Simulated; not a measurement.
# BiO8Be2Ag, r2SCAN: a self-consistent calculation at fixed positions

Program: an electronic-structure code (development build), plane waves with its own PAW datasets. The cell is a known structure type with other elements put in, at an estimated volume, with no exact symmetry. It was generated, and needn't be a real material.

## Input

Lengths are in Å, energies in eV and positions fractional. Keys for the starting density, mixing and convergence are left out.

```yaml
crystal:
  lattice:
    - [-0.08481977, 4.99732113, -0.01042331]
    - [4.85951688, -0.08481977, 0.07189614]
    - [2.30351021, 2.4684049, -5.9371169]
  atoms:
    - { symbol: Bi, position: [0.50065, 0.474701, 0.022086] }
    - { symbol: O, position: [0.184425, 0.360802, 0.845781] }
    - { symbol: O, position: [0.654299, 0.046366, 0.138441] }
    - { symbol: O, position: [0.926958, 0.838037, 0.874597] }
    - { symbol: O, position: [0.187153, 0.799273, 0.166868] }
    - { symbol: Be, position: [0.011541, 0.014362, 0.001136] }
    - { symbol: O, position: [0.741372, 0.42604, 0.6454] }
    - { symbol: O, position: [0.59167, 0.394643, 0.335541] }
    - { symbol: O, position: [0.556803, 0.924819, 0.679493] }
    - { symbol: O, position: [0.084906, 0.221644, 0.315753] }
    - { symbol: Ag, position: [0.244096, 0.745011, 0.480882] }
    - { symbol: Be, position: [0.735109, 0.249103, 0.505039] }
kpoints:
  mp_grid: { grid: [4, 4, 3], shift: [0.5, 0.5, 0.0] }
magnetization:
  spin_polarized: false
scf:
  occupations: { method: fermi_dirac }
  lower_state_search: "off"
hamiltonian:
  pseudopotentials: { kind: paw }
  xc: r2scan
basis:
  ecutwfc: 500
```

## Result

- Free energy: -24733.4421 eV per cell, -2061.1202 eV per atom (its zero depends on the PAW datasets)
- Energy extrapolated to zero smearing: -24733.2241 eV per cell
- Valence electrons: 86
- k-points at the start of the run: 24
- Spin: not polarised

Electrons near each atom are the smooth valence density's integral over a sphere (radii in Å: Bi 1.40, O 0.95, Be 1.31, Ag 1.40). The spheres may overlap, only waves up to 11 Å⁻¹ are summed, and the values aren't ionic charges.

| Atom | Electrons |
|---|---|
| Bi 1 | 12.48 |
| O 2 | 5.46 |
| O 3 | 5.47 |
| O 4 | 5.49 |
| O 5 | 5.46 |
| Be 6 | 3.94 |
| O 7 | 5.51 |
| O 8 | 5.53 |
| O 9 | 5.42 |
| O 10 | 5.45 |
| Ag 11 | 17.63 |
| Be 12 | 4.82 |

Long-wave Fourier components of the smooth valence density, as its integral over the cell times exp(-iG·r), in electrons:

| h k l | d, Å | Re | Im |
|---|---|---|---|
| 0 0 1 | 5.966 | -2.11 | -4.60 |
| 1 0 1 | 4.613 | -9.97 | 11.2 |
| 1 0 0 | 4.602 | -8.41 | -10.2 |
| 0 1 0 | 4.543 | -7.23 | 8.18 |
| 0 1 1 | 4.453 | -4.97 | -10.7 |
| 1 -1 0 | 3.543 | -6.60 | -1.72 |
| 1 1 1 | 3.424 | -7.28 | -2.39 |
| 0 1 -1 | 3.121 | 1.25 | -6.63 |
| 1 0 2 | 3.117 | 4.15 | 1.28 |
| 1 0 -1 | 3.106 | 2.90 | 6.24 |
| 1 -1 1 | 3.078 | 19.3 | 4.09 |
| 0 1 2 | 3.034 | -4.42 | 7.90 |
| 1 -1 -1 | 3.016 | 23.8 | -0.56 |
| 1 1 0 | 2.993 | 21.0 | 4.13 |

This state isn't known to be the ground state.
